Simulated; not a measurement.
# Br2F8Rb2, PBE with spin-orbit coupling: a self-consistent calculation at fixed positions

Program: an electronic-structure code (development build), plane waves with its own PAW datasets. The cell matches entry 1541190 of the Crystallography Open Database, at 1.027 times its volume per atom.

## Input

Lengths are in Å, energies in eV and positions fractional. Keys for the starting density, mixing and convergence are left out.

```yaml
crystal:
  lattice:
    - [0.0, 6.407946, 0.0]
    - [6.407946, 0.0, 0.0]
    - [3.203973, 3.203973, -5.796008]
  atoms:
    - { symbol: Br, position: [0.5, 0.0, 0.0] }
    - { symbol: Br, position: [0.0, 0.5, 0.0] }
    - { symbol: F, position: [0.7652, 0.2652, 0.7676] }
    - { symbol: F, position: [0.2652, 0.4672, 0.7676] }
    - { symbol: F, position: [0.4672, 0.9672, 0.7676] }
    - { symbol: F, position: [0.9672, 0.7652, 0.7676] }
    - { symbol: F, position: [0.7348, 0.5328, 0.2324] }
    - { symbol: F, position: [0.2348, 0.7348, 0.2324] }
    - { symbol: F, position: [0.0328, 0.2348, 0.2324] }
    - { symbol: F, position: [0.5328, 0.0328, 0.2324] }
    - { symbol: Rb, position: [0.0, 0.0, 0.0] }
    - { symbol: Rb, position: [0.5, 0.5, 0.0] }
kpoints:
  mp_grid: { grid: [3, 3, 3], shift: [0.0, 0.0, 0.0] }
magnetization:
  noncollinear: true
  spin_orbit: true
scf:
  occupations: { method: fermi_dirac }
hamiltonian:
  pseudopotentials: { kind: paw_fr }
  xc: pbe
basis:
  ecutwfc: 420
```

## Result

- Free energy: -18565.5335 eV per cell, -1547.1278 eV per atom (its zero depends on the PAW datasets)
- Energy extrapolated to zero smearing: -18565.5335 eV per cell
- Valence electrons: 88
- k-points at the start of the run: 6
- Spin: spinor wavefunctions, with every site's spin moment under 0.01 μB

Electrons near each atom are the smooth valence density's integral over a sphere (radii in Å: Br 1.40, F 0.96, Rb 1.40). The spheres may overlap, only waves up to 11 Å⁻¹ are summed, and the values aren't ionic charges.

| Atom | Electrons |
|---|---|
| Br 1 | 6.69 |
| Br 2 | 6.69 |
| F 3 | 6.66 |
| F 4 | 6.66 |
| F 5 | 6.66 |
| F 6 | 6.66 |
| F 7 | 6.66 |
| F 8 | 6.66 |
| F 9 | 6.66 |
| F 10 | 6.66 |
| Rb 11 | 7.52 |
| Rb 12 | 7.52 |

Long-wave Fourier components of the smooth valence density, as its integral over the cell times exp(-iG·r), in electrons:

| h k l | d, Å | Re | Im |
|---|---|---|---|
| 0 0 1 | 5.796 | 30.0 | 0.00 |
| 1 1 1 | 4.531 | -14.2 | 0.00 |
| 1 -1 0 | 4.531 | -14.2 | 0.00 |
| 1 1 0 | 3.570 | 1.68 | 0.00 |
| 1 1 2 | 3.570 | 1.68 | 0.00 |
| 1 -1 1 | 3.570 | 1.68 | 0.00 |
| 1 -1 -1 | 3.570 | 1.68 | 0.00 |
| 0 2 1 | 3.204 | 1.29 | 0.00 |
| 2 0 1 | 3.204 | 1.29 | 0.00 |
| 0 0 2 | 2.898 | -28.4 | 0.00 |
| 0 2 0 | 2.804 | 10.6 | 0.00 |
| 0 2 2 | 2.804 | 10.6 | 0.00 |
| 2 0 0 | 2.804 | 10.6 | 0.00 |
| 2 0 2 | 2.804 | 10.6 | 0.00 |

This state isn't known to be the ground state.
